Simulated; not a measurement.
# Y7Si16, revPBE: a self-consistent calculation at fixed positions

Program: an electronic-structure code (development build), plane waves with its own PAW datasets. The cell is a crystal's, with a point defect. It was generated, and needn't be a real material.

## Input

Lengths are in Å, energies in eV and positions fractional. Keys for the starting density, mixing and convergence are left out.

```yaml
crystal:
  lattice:
    - [-5.670579, 2.862499, 2.851382]
    - [2.849055, -2.916362, 5.784159]
    - [5.683705, 5.773606, -0.022356]
  atoms:
    - { symbol: "Y", position: [0.003819, 0.993487, 0.00082] }
    - { symbol: "Y", position: [0.009657, 0.004293, 0.500909] }
    - { symbol: "Y", position: [0.007469, 0.502571, 0.748102] }
    - { symbol: "Y", position: [0.00621, 0.511919, 0.247909] }
    - { symbol: "Y", position: [0.505371, 0.746305, 0.135004] }
    - { symbol: "Y", position: [0.495753, 0.251909, 0.371001] }
    - { symbol: "Y", position: [0.487425, 0.25695, 0.865918] }
    - { symbol: Si, position: [0.123176, 0.194363, 0.279276] }
    - { symbol: Si, position: [0.131554, 0.188446, 0.777912] }
    - { symbol: Si, position: [0.125069, 0.683094, 0.034016] }
    - { symbol: Si, position: [0.123975, 0.69269, 0.534849] }
    - { symbol: Si, position: [0.612137, 0.934404, 0.404829] }
    - { symbol: Si, position: [0.630255, 0.932226, 0.911625] }
    - { symbol: Si, position: [0.623482, 0.435132, 0.654542] }
    - { symbol: Si, position: [0.62926, 0.44445, 0.159005] }
    - { symbol: Si, position: [0.38156, 0.567655, 0.846787] }
    - { symbol: Si, position: [0.374394, 0.559357, 0.351901] }
    - { symbol: Si, position: [0.375745, 0.054657, 0.096432] }
    - { symbol: Si, position: [0.374623, 0.070047, 0.599033] }
    - { symbol: Si, position: [0.866904, 0.305941, 0.472378] }
    - { symbol: Si, position: [0.876487, 0.302815, 0.964739] }
    - { symbol: Si, position: [0.867503, 0.806038, 0.218715] }
    - { symbol: Si, position: [0.87633, 0.814732, 0.720698] }
kpoints:
  mp_grid: { grid: [3, 3, 3], shift: [0.0, 0.5, 0.0] }
magnetization:
  spin_polarized: false
scf:
  occupations: { method: fermi_dirac }
  lower_state_search: "off"
hamiltonian:
  pseudopotentials: { kind: paw }
  xc: revpbe
basis:
  ecutwfc: 420
```

## Result

- Free energy: -37156.2679 eV per cell, -1615.4899 eV per atom (its zero depends on the PAW datasets)
- Energy extrapolated to zero smearing: -37156.1218 eV per cell
- Valence electrons: 141
- k-points at the start of the run: 14
- Spin: not polarised

Electrons near each atom are the smooth valence density's integral over a sphere (radii in Å: Y 1.40, Si 1.40). The spheres may overlap, only waves up to 11 Å⁻¹ are summed, and the values aren't ionic charges.

| Atom | Electrons |
|---|---|
| Y 1 | 9.95 |
| Y 2 | 9.94 |
| Y 3 | 9.92 |
| Y 4 | 9.96 |
| Y 5 | 10.04 |
| Y 6 | 9.98 |
| Y 7 | 9.97 |
| Si 8 | 3.72 |
| Si 9 | 3.82 |
| Si 10 | 3.78 |
| Si 11 | 3.55 |
| Si 12 | 3.51 |
| Si 13 | 3.47 |
| Si 14 | 3.54 |
| Si 15 | 3.72 |
| Si 16 | 3.57 |
| Si 17 | 3.58 |
| Si 18 | 3.71 |
| Si 19 | 3.63 |
| Si 20 | 3.69 |
| Si 21 | 3.62 |
| Si 22 | 3.80 |
| Si 23 | 3.50 |

Long-wave Fourier components of the smooth valence density, as its integral over the cell times exp(-iG·r), in electrons:

| h k l | d, Å | Re | Im |
|---|---|---|---|
| 0 0 1 | 7.764 | 6.12 | -6.94 |
| 0 1 0 | 6.969 | -0.72 | -8.27 |
| 1 0 0 | 6.584 | 8.87 | -2.14 |
| 1 0 -1 | 5.925 | -6.22 | -6.25 |
| 0 1 -1 | 5.354 | -7.53 | 6.75 |
| 1 -1 0 | 5.263 | 2.01 | -9.12 |
| 0 1 1 | 5.033 | 7.00 | 6.77 |
| 1 -1 -1 | 4.777 | -5.05 | 5.33 |
| 1 0 1 | 4.436 | -3.95 | 6.14 |
| 1 1 0 | 4.419 | -0.52 | 8.23 |
| 1 1 -1 | 4.290 | 5.24 | -4.83 |
| 1 -1 1 | 4.030 | 5.90 | 5.50 |
| 0 0 2 | 3.882 | -2.06 | 6.27 |
| 1 0 -2 | 3.861 | 1.04 | 7.81 |

This state isn't known to be the ground state.
